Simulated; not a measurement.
# Tm2Si4, PBE: a self-consistent calculation at fixed positions

Program: an electronic-structure code (development build), plane waves with its own PAW datasets. The cell is a known structure type with other elements put in, then strained and with its atoms displaced. It was generated, and needn't be a real material.

## Input

Lengths are in Å, energies in eV and positions fractional. Keys for the starting density, mixing and convergence are left out.

```yaml
crystal:
  lattice:
    - [3.841221, 0.030422, -0.010429]
    - [1.860791, -7.557533, -0.025111]
    - [0.010072, -0.009773, -3.694952]
  atoms:
    - { symbol: Tm, position: [0.118767, 0.776907, 0.850128] }
    - { symbol: Tm, position: [0.87909, 0.205625, 0.15042] }
    - { symbol: Si, position: [0.741656, 0.522345, 0.752817] }
    - { symbol: Si, position: [0.201598, 0.49898, 0.252689] }
    - { symbol: Si, position: [0.475891, 0.089403, 0.760462] }
    - { symbol: Si, position: [0.642335, 0.896753, 0.27597] }
kpoints:
  mp_grid: { grid: [5, 3, 5], shift: [0.0, 0.5, 0.5] }
magnetization:
  spin_polarized: false
scf:
  occupations: { method: fermi_dirac }
  lower_state_search: "off"
hamiltonian:
  pseudopotentials: { kind: paw }
  xc: pbe
basis:
  ecutwfc: 420
```

## Result

- Free energy: -28365.9276 eV per cell, -4727.6546 eV per atom (its zero depends on the PAW datasets)
- Energy extrapolated to zero smearing: -28365.6072 eV per cell
- Valence electrons: 62
- k-points at the start of the run: 38
- Spin: not polarised

Electrons near each atom are the smooth valence density's integral over a sphere (radii in Å: Tm 1.40, Si 1.40). The spheres may overlap, only waves up to 11 Å⁻¹ are summed, and the values aren't ionic charges.

| Atom | Electrons |
|---|---|
| Tm 1 | 21.29 |
| Tm 2 | 21.18 |
| Si 3 | 3.35 |
| Si 4 | 3.35 |
| Si 5 | 3.68 |
| Si 6 | 3.64 |

Long-wave Fourier components of the smooth valence density, as its integral over the cell times exp(-iG·r), in electrons:

| h k l | d, Å | Re | Im |
|---|---|---|---|
| 0 1 0 | 7.572 | 8.35 | 1.21 |
| 0 2 0 | 3.786 | -27.0 | -3.91 |
| 1 0 0 | 3.737 | 23.4 | 1.40 |
| 1 1 0 | 3.709 | 25.1 | 2.96 |
| 0 0 1 | 3.695 | 20.6 | 0.02 |
| 0 1 1 | 3.328 | -20.6 | -1.26 |
| 0 1 -1 | 3.314 | 29.1 | 1.46 |
| 1 -1 0 | 3.080 | -17.2 | 1.16 |
| 1 2 0 | 3.034 | -12.4 | -0.75 |
| 0 2 1 | 2.651 | -23.9 | -2.87 |
| 0 2 -1 | 2.637 | -6.71 | -0.89 |
| 1 0 1 | 2.633 | 27.8 | -0.44 |
| 1 1 1 | 2.626 | 2.19 | 0.24 |
| 1 0 -1 | 2.622 | -2.96 | 0.48 |

This state isn't known to be the ground state.
